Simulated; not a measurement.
# Pd3Gd, r2SCAN: a self-consistent calculation at fixed positions

Program: an electronic-structure code (development build), plane waves with its own PAW datasets. The cell is a slab in vacuum. It was generated, and needn't be a real material.

## Input

Lengths are in Å, energies in eV and positions fractional. Keys for the starting density, mixing and convergence are left out.

```yaml
crystal:
  lattice:
    - [3.946828, 0.0, 0.0]
    - [-0.102135, -5.868042, 0.0]
    - [0.0, 0.0, 18.50033968]
  atoms:
    - { symbol: Pd, position: [0.548121, 0.143869, 0.53311056], spin: 1.0 }
    - { symbol: Pd, position: [0.52046, 0.604586, 0.54054898], spin: -1.0 }
    - { symbol: Pd, position: [0.016322, 0.360715, 0.45945102], spin: 1.0 }
    - { symbol: Gd, position: [0.969445, 0.854843, 0.46162611], spin: -7.0 }
kpoints:
  mp_grid: { grid: [5, 3, 1], shift: [0.0, 0.5, 0.0] }
magnetization:
  spin_polarized: true
scf:
  occupations: { method: fermi_dirac }
hamiltonian:
  pseudopotentials: { kind: paw }
  xc: r2scan
efield:
  axis: 3
  dipole_correction: true
basis:
  ecutwfc: 500
```

## Result

- Free energy: -30301.8107 eV per cell, -7575.4527 eV per atom (its zero depends on the PAW datasets)
- Energy extrapolated to zero smearing: -30301.7775 eV per cell
- Valence electrons: 72
- k-points at the start of the run: 8
- Spin: collinear
- Total spin moment of the cell: about -7.3 μB

Electrons near each atom are the smooth valence density's integral over a sphere (radii in Å: Pd 1.40, Gd 1.40). The spheres may overlap, only waves up to 11 Å⁻¹ are summed, and the values aren't ionic charges. The spin moments are the program's own, from other spheres that don't overlap.

| Atom | Electrons | Spin moment, μB |
|---|---|---|
| Pd 1 | 17.22 | 0.04 |
| Pd 2 | 17.19 | 0.03 |
| Pd 3 | 17.22 | 0.03 |
| Gd 4 | 15.70 | -7.03 |

Long-wave Fourier components of the smooth valence density, as its integral over the cell times exp(-iG·r), in electrons:

| h k l | d, Å | Re | Im |
|---|---|---|---|
| 0 0 1 | 18.500 | -69.0 | -0.49 |
| 0 0 2 | 9.250 | 60.5 | 0.77 |
| 0 0 3 | 6.167 | -48.1 | -0.73 |
| 0 1 0 | 5.868 | -3.89 | -3.31 |
| 0 1 1 | 5.593 | 3.32 | 2.64 |
| 0 1 -1 | 5.593 | 3.87 | 3.88 |
| 0 1 2 | 4.955 | -2.33 | -1.96 |
| 0 1 -2 | 4.955 | -3.18 | -4.25 |
| 0 0 4 | 4.625 | 33.8 | 0.43 |
| 0 1 3 | 4.251 | 1.15 | 1.36 |
| 0 1 -3 | 4.251 | 1.93 | 4.36 |
| 1 0 0 | 3.946 | -0.89 | 6.92 |
| 1 0 1 | 3.859 | -0.10 | -19.0 |
| 1 0 -1 | 3.859 | 2.06 | 5.68 |

This state isn't known to be the ground state.
